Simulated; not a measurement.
# K2Br2O6, a composed functional: a self-consistent calculation at fixed positions

Program: an electronic-structure code (development build), plane waves with its own PAW datasets. The cell is disordered. It was generated, and needn't be a real material.

## Input

Lengths are in Å, energies in eV and positions fractional. Keys for the starting density, mixing and convergence are left out.

```yaml
crystal:
  lattice:
    - [5.534797, 0.869721, -1.316134]
    - [0.082246, 6.261338, -0.320111]
    - [1.482528, -1.462771, 4.969643]
  atoms:
    - { symbol: K, position: [0.712185, 0.326258, 0.236659] }
    - { symbol: K, position: [0.249242, 0.781043, 0.109846] }
    - { symbol: Br, position: [0.167161, 0.507782, 0.510575] }
    - { symbol: Br, position: [0.415929, 0.15196, 0.640396] }
    - { symbol: O, position: [0.260937, 0.224949, 0.0739] }
    - { symbol: O, position: [0.005922, 0.292365, 0.788307] }
    - { symbol: O, position: [0.64821, 0.802901, 0.616327] }
    - { symbol: O, position: [0.854784, 0.990647, 0.488294] }
    - { symbol: O, position: [0.119646, 0.966275, 0.69964] }
    - { symbol: O, position: [0.727245, 0.850666, 0.158892] }
kpoints:
  mp_grid: { grid: [3, 3, 4], shift: [0.5, 0.5, 0.5] }
magnetization:
  spin_polarized: false
scf:
  occupations: { method: gaussian, width: 0.0335 }
  lower_state_search: "off"
hamiltonian:
  pseudopotentials: { kind: paw }
  xc:
    exchange: { pbe: { weight: 1.0, kappa: 0.813, mu: 0.2521 } }
    correlation: lyp
basis:
  ecutwfc: 420
```

## Result

- Free energy: -12098.3615 eV per cell, -1209.8361 eV per atom (its zero depends on the PAW datasets)
- Energy extrapolated to zero smearing: -12098.3574 eV per cell
- Valence electrons: 68
- k-points at the start of the run: 18
- Spin: not polarised

Electrons near each atom are the smooth valence density's integral over a sphere (radii in Å: K 1.40, Br 1.40, O 0.95). The spheres may overlap, only waves up to 11 Å⁻¹ are summed, and the values aren't ionic charges.

| Atom | Electrons |
|---|---|
| K 1 | 7.83 |
| K 2 | 7.84 |
| Br 3 | 5.90 |
| Br 4 | 5.77 |
| O 5 | 5.29 |
| O 6 | 5.25 |
| O 7 | 5.23 |
| O 8 | 5.19 |
| O 9 | 5.26 |
| O 10 | 5.25 |

Long-wave Fourier components of the smooth valence density, as the integral over the cell of the density times exp(-iG·r), in electrons:

| h k l | d, Å | Re | Im |
|---|---|---|---|
| 0 1 0 | 5.845 | 11.1 | -2.94 |
| 1 0 0 | 5.651 | 4.84 | -2.65 |
| 0 0 1 | 5.101 | -4.00 | -0.86 |
| 0 1 -1 | 4.657 | -5.02 | -6.42 |
| 1 1 0 | 4.511 | -2.37 | 0.18 |
| 1 0 1 | 3.931 | 5.37 | -1.23 |
| 1 1 -1 | 3.752 | -5.04 | -0.51 |
| 1 -1 0 | 3.726 | 3.06 | 5.14 |
| 1 0 -1 | 3.657 | -7.58 | -12.6 |
| 1 -1 1 | 3.454 | -5.52 | 0.29 |
| 0 1 1 | 3.347 | -0.15 | 2.44 |
| 1 1 1 | 3.099 | 6.26 | -11.8 |
| 0 2 -1 | 2.983 | -18.6 | -3.41 |
| 0 2 0 | 2.922 | -10.0 | 13.1 |

This state isn't known to be the ground state.
